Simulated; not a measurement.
# PrSi2Fe2, PBE: a self-consistent calculation at fixed positions

Program: an electronic-structure code (development build), plane waves with its own PAW datasets. The cell is strained, with displaced atoms. It was generated, and needn't be a real material.

## Input

Lengths are in Å, energies in eV and positions fractional. Keys for the starting density, mixing and convergence are left out.

```yaml
crystal:
  lattice:
    - [0.080813, 4.136544, -0.020546]
    - [3.985411, 0.080813, 0.025077]
    - [2.001849, 2.134294, -4.924896]
  atoms:
    - { symbol: Pr, position: [0.979257, 0.983515, 0.001611] }
    - { symbol: Si, position: [0.345427, 0.335113, 0.289507] }
    - { symbol: Si, position: [0.673421, 0.625802, 0.733874] }
    - { symbol: Fe, position: [0.758313, 0.254544, 0.540599] }
    - { symbol: Fe, position: [0.281103, 0.710463, 0.506814] }
kpoints:
  mp_grid: { grid: [5, 5, 4], shift: [0.5, 0.5, 0.0] }
magnetization:
  spin_polarized: false
scf:
  occupations: { method: fermi_dirac }
  lower_state_search: "off"
hamiltonian:
  pseudopotentials: { kind: paw }
  xc: pbe
basis:
  ecutwfc: 420
```

## Result

- Free energy: -17169.3055 eV per cell, -3433.8611 eV per atom (its zero depends on the PAW datasets)
- Energy extrapolated to zero smearing: -17169.0961 eV per cell
- Valence electrons: 53
- k-points at the start of the run: 51
- Spin: not polarised

Electrons near each atom are the smooth valence density's integral over a sphere (radii in Å: Pr 1.40, Si 1.40, Fe 1.40). The spheres may overlap, only waves up to 11 Å⁻¹ are summed, and the values aren't ionic charges.

| Atom | Electrons |
|---|---|
| Pr 1 | 10.43 |
| Si 2 | 3.72 |
| Si 3 | 3.93 |
| Fe 4 | 16.17 |
| Fe 5 | 16.09 |

Long-wave Fourier components of the smooth valence density, as its integral over the cell times exp(-iG·r), in electrons:

| h k l | d, Å | Re | Im |
|---|---|---|---|
| 0 0 1 | 4.927 | -19.3 | 4.13 |
| 1 0 1 | 3.826 | 3.75 | 1.55 |
| 1 0 0 | 3.798 | 3.65 | 1.35 |
| 0 1 0 | 3.709 | 1.57 | 0.09 |
| 0 1 1 | 3.676 | 11.1 | 0.31 |
| 1 1 1 | 2.927 | -14.8 | 4.84 |
| 1 -1 0 | 2.813 | -14.3 | 4.83 |
| 1 0 2 | 2.585 | 8.02 | -0.94 |
| 1 0 -1 | 2.558 | 9.06 | 0.71 |
| 0 1 -1 | 2.550 | 5.93 | 0.88 |
| 1 1 0 | 2.519 | 24.0 | 0.61 |
| 0 1 2 | 2.518 | -1.84 | 1.65 |
| 1 1 2 | 2.514 | 22.6 | -5.17 |
| 0 0 2 | 2.463 | 21.6 | -5.67 |

This state isn't known to be the ground state.
